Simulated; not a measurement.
# Bi2Re2Te2S3, a composed functional: a self-consistent calculation at fixed positions

Program: an electronic-structure code (development build), plane waves with its own PAW datasets. The cell is a known structure type with other elements put in, at an estimated volume. It was generated, and needn't be a real material.

## Input

Lengths are in Å, energies in eV and positions fractional. Keys for the starting density, mixing and convergence are left out.

```yaml
crystal:
  lattice:
    - [2.02827364, 3.51307055, 0.0]
    - [-2.02827364, 3.51307055, 0.0]
    - [0.0, 0.0, 16.14194762]
  atoms:
    - { symbol: Bi, position: [0.0, 0.0, 0.19477] }
    - { symbol: Bi, position: [0.0, 0.0, 0.80523] }
    - { symbol: Re, position: [0.33333, 0.33334, 0.60123] }
    - { symbol: Re, position: [0.66667, 0.66666, 0.39877] }
    - { symbol: Te, position: [0.33333, 0.33334, 0.9106] }
    - { symbol: Te, position: [0.66667, 0.66666, 0.0894] }
    - { symbol: S, position: [0.33333, 0.33334, 0.29817] }
    - { symbol: S, position: [0.66667, 0.66666, 0.70183] }
    - { symbol: S, position: [0.0, 0.0, 0.5] }
kpoints:
  mp_grid: { grid: [5, 5, 2], shift: [0.0, 0.0, 0.0] }
magnetization:
  spin_polarized: false
scf:
  occupations: { method: fermi_dirac }
  lower_state_search: "off"
hamiltonian:
  pseudopotentials: { kind: paw }
  xc: { exchange: { rpw86: 0.42, pbe: 0.58 }, correlation: pbe }
basis:
  ecutwfc: 420
```

## Result

- Free energy: -63383.4383 eV per cell, -7042.6043 eV per atom (its zero depends on the PAW datasets)
- Energy extrapolated to zero smearing: -63383.2165 eV per cell
- Valence electrons: 110
- k-points at the start of the run: 10
- Spin: not polarised

Electrons near each atom are the smooth valence density's integral over a sphere (radii in Å: Bi 1.40, Re 1.40, Te 1.40, S 1.32). The spheres may overlap, only waves up to 11 Å⁻¹ are summed, and the values aren't ionic charges.

| Atom | Electrons |
|---|---|
| Bi 1 | 12.80 |
| Bi 2 | 12.80 |
| Re 3 | 13.02 |
| Re 4 | 13.02 |
| Te 5 | 14.17 |
| Te 6 | 14.17 |
| S 7 | 5.23 |
| S 8 | 5.23 |
| S 9 | 5.14 |

Long-wave Fourier components of the smooth valence density, as its integral over the cell times exp(-iG·r), in electrons:

| h k l | d, Å | Re | Im |
|---|---|---|---|
| 0 0 1 | 16.142 | 3.51 | 0.00 |
| 0 0 2 | 8.071 | -3.41 | 0.00 |
| 0 0 3 | 5.381 | -12.6 | 0.00 |
| 0 0 4 | 4.035 | -21.8 | 0.00 |
| 0 1 0 | 3.513 | -1.90 | 0.00 |
| 1 0 0 | 3.513 | -1.90 | 0.00 |
| 1 1 0 | 3.513 | -1.90 | 0.00 |
| 0 1 1 | 3.433 | 16.5 | 0.00 |
| 0 1 -1 | 3.433 | -11.5 | 0.00 |
| 1 0 1 | 3.433 | 16.5 | 0.00 |
| 1 0 -1 | 3.433 | -11.5 | 0.00 |
| 1 1 1 | 3.433 | -11.5 | 0.00 |
| 1 1 -1 | 3.433 | 16.5 | 0.00 |
| 0 0 5 | 3.228 | 6.56 | 0.00 |

This state isn't known to be the ground state.
